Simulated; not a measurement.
# InPd2Er, PBE: a self-consistent calculation at fixed positions

Program: an electronic-structure code (development build), plane waves with its own PAW datasets. The cell matches entry 1524286 of the Crystallography Open Database, at 1.007 times its volume per atom.

## Input

Lengths are in Å, energies in eV and positions fractional. Keys for the starting density, mixing and convergence are left out.

```yaml
crystal:
  lattice:
    - [0.0, 3.347852, 3.347852]
    - [3.347852, 0.0, 3.347852]
    - [3.347852, 3.347852, 0.0]
  atoms:
    - { symbol: In, position: [0.0, 0.0, 0.0] }
    - { symbol: Pd, position: [0.25, 0.25, 0.25] }
    - { symbol: Pd, position: [0.75, 0.75, 0.75] }
    - { symbol: Er, position: [0.5, 0.5, 0.5] }
kpoints:
  mp_grid: { grid: [5, 5, 5], shift: [0.0, 0.0, 0.0] }
magnetization:
  spin_polarized: false
scf:
  occupations: { method: fermi_dirac }
  lower_state_search: "off"
hamiltonian:
  pseudopotentials: { kind: paw }
  xc: pbe
basis:
  ecutwfc: 420
```

## Result

- Free energy: -31632.4845 eV per cell, -7908.1211 eV per atom (its zero depends on the PAW datasets)
- Energy extrapolated to zero smearing: -31632.1769 eV per cell
- Valence electrons: 71
- k-points at the start of the run: 10
- Spin: not polarised

Electrons near each atom are the smooth valence density's integral over a sphere (radii in Å: In 1.40, Pd 1.40, Er 1.40). The spheres may overlap, only waves up to 11 Å⁻¹ are summed, and the values aren't ionic charges.

| Atom | Electrons |
|---|---|
| In 1 | 11.55 |
| Pd 2 | 17.32 |
| Pd 3 | 17.32 |
| Er 4 | 20.13 |

Long-wave Fourier components of the smooth valence density, as its integral over the cell times exp(-iG·r), in electrons:

| h k l | d, Å | Re | Im |
|---|---|---|---|
| 0 0 1 | 3.866 | -7.60 | 0.00 |
| 0 1 0 | 3.866 | -7.60 | 0.00 |
| 1 0 0 | 3.866 | -7.60 | 0.00 |
| 1 1 1 | 3.866 | -7.60 | 0.00 |
| 0 1 1 | 3.348 | -1.48 | 0.00 |
| 1 0 1 | 3.348 | -1.48 | 0.00 |
| 1 1 0 | 3.348 | -1.48 | 0.00 |
| 0 1 -1 | 2.367 | 36.5 | 0.00 |
| 1 0 -1 | 2.367 | 36.5 | 0.00 |
| 1 1 2 | 2.367 | 36.5 | 0.00 |
| 1 2 1 | 2.367 | 36.5 | 0.00 |
| 1 -1 0 | 2.367 | 36.5 | 0.00 |
| 2 1 1 | 2.367 | 36.5 | 0.00 |
| 0 1 2 | 2.019 | -5.56 | 0.00 |

This state isn't known to be the ground state.
